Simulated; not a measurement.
# YMn2Ge2, r2SCAN0: a self-consistent calculation at fixed positions

Program: an electronic-structure code (development build), plane waves with its own PAW datasets. The cell is a known structure type with other elements put in, at an estimated volume. It was generated, and needn't be a real material.

## Input

Lengths are in Å, energies in eV and positions fractional. Keys for the starting density, mixing and convergence are left out.

```yaml
crystal:
  lattice:
    - [0.0, 4.21528801, 0.0]
    - [4.21528801, 0.0, 0.0]
    - [2.10764401, 2.10764401, -4.90719314]
  atoms:
    - { symbol: "Y", position: [0.0, 0.0, 0.0] }
    - { symbol: Mn, position: [0.75, 0.25, 0.5], spin: 4.5 }
    - { symbol: Mn, position: [0.25, 0.75, 0.5], spin: 4.5 }
    - { symbol: Ge, position: [0.371, 0.371, 0.258] }
    - { symbol: Ge, position: [0.629, 0.629, 0.742] }
kpoints:
  mp_grid: { grid: [3, 3, 2], shift: [0, 0, 0] }
magnetization:
  spin_polarized: true
scf:
  occupations: { method: fermi_dirac, width: 0.0111 }
hamiltonian:
  pseudopotentials: { kind: paw }
  xc: r2scan0
basis:
  ecutwfc: 500
```

## Result

The hybrid ran on the mesh above. Its free energy and density were then corrected to a 5×5×4 mesh, by adding the change that an r2SCAN run showed between the two meshes.

- Free energy: -20270.5654 eV per cell, -4054.1131 eV per atom (its zero depends on the PAW datasets)
- Valence electrons: 69
- Spin: collinear
- Total spin moment of the cell: about 7.0 μB

Electrons near each atom are the smooth valence density's integral over a sphere (radii in Å: Y 1.40, Mn 1.40, Ge 1.40). The spheres may overlap, only waves up to 11 Å⁻¹ are summed, and the values aren't ionic charges. The spin moments are the program's own, from other spheres that don't overlap.

| Atom | Electrons | Spin moment, μB |
|---|---|---|
| Y 1 | 8.77 | -0.08 |
| Mn 2 | 14.63 | 3.76 |
| Mn 3 | 14.63 | 3.76 |
| Ge 4 | 13.42 | -0.13 |
| Ge 5 | 13.42 | -0.13 |

Long-wave Fourier components of the smooth valence density, as its integral over the cell times exp(-iG·r), in electrons:

| h k l | d, Å | Re | Im |
|---|---|---|---|
| 0 0 1 | 4.907 | -19.1 | 0.00 |
| 0 1 0 | 3.873 | -8.49 | 0.00 |
| 1 0 0 | 3.873 | -8.49 | 0.00 |
| 0 1 1 | 3.873 | -8.49 | 0.00 |
| 1 0 1 | 3.873 | -8.49 | 0.00 |
| 1 1 1 | 2.981 | 3.81 | 0.00 |
| 1 -1 0 | 2.981 | 3.81 | 0.00 |
| 0 1 2 | 2.584 | 17.7 | 0.00 |
| 0 1 -1 | 2.584 | 17.7 | 0.00 |
| 1 0 2 | 2.584 | 17.7 | 0.00 |
| 1 0 -1 | 2.584 | 17.7 | 0.00 |
| 1 1 0 | 2.547 | 21.8 | 0.00 |
| 1 -1 1 | 2.547 | 21.8 | 0.00 |
| 1 -1 -1 | 2.547 | 21.8 | 0.00 |

This state isn't known to be the ground state.
